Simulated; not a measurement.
# SnCoAu, a composed functional: a self-consistent calculation at fixed positions

Program: an electronic-structure code (development build), plane waves with its own PAW datasets. The cell is a known structure type with other elements put in, then strained and with its atoms displaced. It was generated, and needn't be a real material.

## Input

Lengths are in Å, energies in eV and positions fractional. Keys for the starting density, mixing and convergence are left out.

```yaml
crystal:
  lattice:
    - [0.044276, 2.982967, 3.001693]
    - [3.050345, 0.035749, 3.010219]
    - [3.046393, 2.987541, 0.039701]
  atoms:
    - { symbol: Sn, position: [0.008467, 0.990996, 0.005658] }
    - { symbol: Co, position: [0.496949, 0.498343, 0.502951] }
    - { symbol: Au, position: [0.240242, 0.232505, 0.268295] }
kpoints:
  mp_grid: { grid: [5, 5, 5], shift: [0.0, 0.5, 0.5] }
magnetization:
  spin_polarized: false
scf:
  occupations: { method: cold, width: 0.0747 }
  lower_state_search: "off"
hamiltonian:
  pseudopotentials: { kind: paw }
  xc: { exchange: slater, correlation: pbe }
basis:
  ecutwfc: 420
```

## Result

- Free energy: -23627.7976 eV per cell, -7875.9325 eV per atom (its zero depends on the PAW datasets)
- Energy extrapolated to zero smearing: -23627.7971 eV per cell
- Valence electrons: 50
- k-points at the start of the run: 63
- Spin: not polarised

Electrons near each atom are the smooth valence density's integral over a sphere (radii in Å: Sn 1.40, Co 1.39, Au 1.40). The spheres may overlap, only waves up to 11 Å⁻¹ are summed, and the values aren't ionic charges.

| Atom | Electrons |
|---|---|
| Sn 1 | 12.47 |
| Co 2 | 16.60 |
| Au 3 | 18.29 |

Long-wave Fourier components of the smooth valence density, as its integral over the cell times exp(-iG·r), in electrons:

| h k l | d, Å | Re | Im |
|---|---|---|---|
| 1 1 1 | 3.502 | -5.10 | 12.6 |
| 0 1 0 | 3.446 | -2.96 | -12.5 |
| 0 0 1 | 3.441 | -5.87 | -12.9 |
| 1 0 0 | 3.434 | -3.59 | -13.6 |
| 0 1 1 | 3.026 | 9.04 | 0.13 |
| 1 1 0 | 2.986 | 9.17 | -1.59 |
| 1 0 1 | 2.967 | 8.97 | -0.08 |
| 1 2 1 | 2.142 | 23.5 | 1.64 |
| 1 1 2 | 2.133 | 23.4 | -0.91 |
| 2 1 1 | 2.115 | 23.2 | 0.72 |
| 1 0 -1 | 2.108 | 23.0 | 1.61 |
| 1 -1 0 | 2.104 | 23.1 | -0.89 |
| 0 1 -1 | 2.094 | 22.7 | 2.47 |
| 1 2 2 | 1.836 | -3.94 | -5.97 |

This state isn't known to be the ground state.
